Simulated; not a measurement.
# Cd, LDA: a self-consistent calculation at fixed positions

Program: an electronic-structure code (development build), plane waves with its own PAW datasets. The cell is a known structure type with other elements put in, at an estimated volume. It was generated, and needn't be a real material.

## Input

Lengths are in Å, energies in eV and positions fractional. Keys for the starting density, mixing and convergence are left out.

```yaml
crystal:
  lattice:
    - [2.908267, 0.0, 0.0]
    - [0.969842, 2.741794, 0.0]
    - [0.969842, 0.685674, 2.654672]
  atoms:
    - { symbol: Cd, position: [0.0, 0.0, 0.0] }
kpoints:
  mp_grid: { grid: [7, 7, 7], shift: [0.5, 0.5, 0.5] }
magnetization:
  spin_polarized: false
scf:
  occupations: { method: fermi_dirac }
  lower_state_search: "off"
hamiltonian:
  pseudopotentials: { kind: paw }
  xc: lda
basis:
  ecutwfc: 420
```

## Result

- Free energy: -8117.8304 eV per cell, -8117.8304 eV per atom (its zero depends on the PAW datasets)
- Energy extrapolated to zero smearing: -8117.8247 eV per cell
- Valence electrons: 20
- k-points at the start of the run: 44
- Spin: not polarised

Electrons near each atom are the smooth valence density's integral over a sphere (radii in Å: Cd 1.40). The spheres may overlap, only waves up to 11 Å⁻¹ are summed, and the values aren't ionic charges.

| Atom | Electrons |
|---|---|
| Cd 1 | 18.81 |

Long-wave Fourier components of the smooth valence density, as its integral over the cell times exp(-iG·r), in electrons:

| h k l | d, Å | Re | Im |
|---|---|---|---|
| 0 1 0 | 2.655 | 12.3 | 0.00 |
| 1 0 0 | 2.655 | 12.3 | 0.00 |
| 0 0 1 | 2.655 | 12.3 | 0.00 |
| 1 1 1 | 2.168 | 10.1 | 0.00 |
| 0 1 1 | 2.168 | 10.1 | 0.00 |
| 1 1 0 | 2.168 | 10.1 | 0.00 |
| 1 0 1 | 2.168 | 10.1 | 0.00 |
| 1 -1 0 | 1.679 | 7.18 | 0.00 |
| 0 1 -1 | 1.679 | 7.18 | 0.00 |
| 1 0 -1 | 1.679 | 7.18 | 0.00 |
| 1 2 1 | 1.419 | 5.21 | 0.00 |
| 1 1 2 | 1.419 | 5.21 | 0.00 |
| 2 1 1 | 1.419 | 5.21 | 0.00 |
| 1 -1 1 | 1.419 | 5.19 | 0.00 |

This state isn't known to be the ground state.
